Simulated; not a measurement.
# Hf2CoO2Cl2, BLYP: a self-consistent calculation at fixed positions

Program: an electronic-structure code (development build), plane waves with its own PAW datasets. The cell is a known structure type with other elements put in, at an estimated volume. It was generated, and needn't be a real material.

## Input

Lengths are in Å, energies in eV and positions fractional. Keys for the starting density, mixing and convergence are left out.

```yaml
crystal:
  lattice:
    - [0.0, 3.75208341, 0.0]
    - [3.75208341, 0.0, 0.0]
    - [1.87604171, 1.87604171, -7.37107352]
  atoms:
    - { symbol: Hf, position: [0.3922, 0.3922, 0.2156] }
    - { symbol: Hf, position: [0.6078, 0.6078, 0.7844] }
    - { symbol: Co, position: [0.0, 0.0, 0.0] }
    - { symbol: O, position: [0.5, 0.0, 0.0] }
    - { symbol: O, position: [0.0, 0.5, 0.0] }
    - { symbol: Cl, position: [0.1832, 0.1832, 0.6336] }
    - { symbol: Cl, position: [0.8168, 0.8168, 0.3664] }
kpoints:
  mp_grid: { grid: [5, 5, 3], shift: [0.5, 0.5, 0.5] }
magnetization:
  spin_polarized: false
scf:
  occupations: { method: fermi_dirac }
  lower_state_search: "off"
hamiltonian:
  pseudopotentials: { kind: paw }
  xc: blyp
basis:
  ecutwfc: 420
```

## Result

- Free energy: -39933.7319 eV per cell, -5704.8188 eV per atom (its zero depends on the PAW datasets)
- Energy extrapolated to zero smearing: -39933.6505 eV per cell
- Valence electrons: 95
- k-points at the start of the run: 24
- Spin: not polarised

Electrons near each atom are the smooth valence density's integral over a sphere (radii in Å: Hf 1.40, Co 1.39, O 0.95, Cl 1.28). The spheres may overlap, only waves up to 11 Å⁻¹ are summed, and the values aren't ionic charges.

| Atom | Electrons |
|---|---|
| Hf 1 | 23.82 |
| Hf 2 | 23.82 |
| Co 3 | 17.86 |
| O 4 | 5.76 |
| O 5 | 5.76 |
| Cl 6 | 6.29 |
| Cl 7 | 6.29 |

Long-wave Fourier components of the smooth valence density, as its integral over the cell times exp(-iG·r), in electrons:

| h k l | d, Å | Re | Im |
|---|---|---|---|
| 0 0 1 | 7.371 | 29.5 | 0.00 |
| 0 0 2 | 3.686 | -12.5 | 0.00 |
| 0 1 1 | 3.636 | -12.9 | 0.00 |
| 1 0 1 | 3.636 | -12.9 | 0.00 |
| 0 1 0 | 3.636 | -12.9 | 0.00 |
| 1 0 0 | 3.636 | -12.9 | 0.00 |
| 0 1 2 | 2.982 | 21.3 | 0.00 |
| 0 1 -1 | 2.982 | 21.3 | 0.00 |
| 1 0 2 | 2.982 | 21.3 | 0.00 |
| 1 0 -1 | 2.982 | 21.3 | 0.00 |
| 1 1 1 | 2.653 | 41.4 | 0.00 |
| 1 -1 0 | 2.653 | 41.4 | 0.00 |
| 1 1 0 | 2.496 | 6.78 | 0.00 |
| 1 1 2 | 2.496 | 6.78 | 0.00 |

This state isn't known to be the ground state.
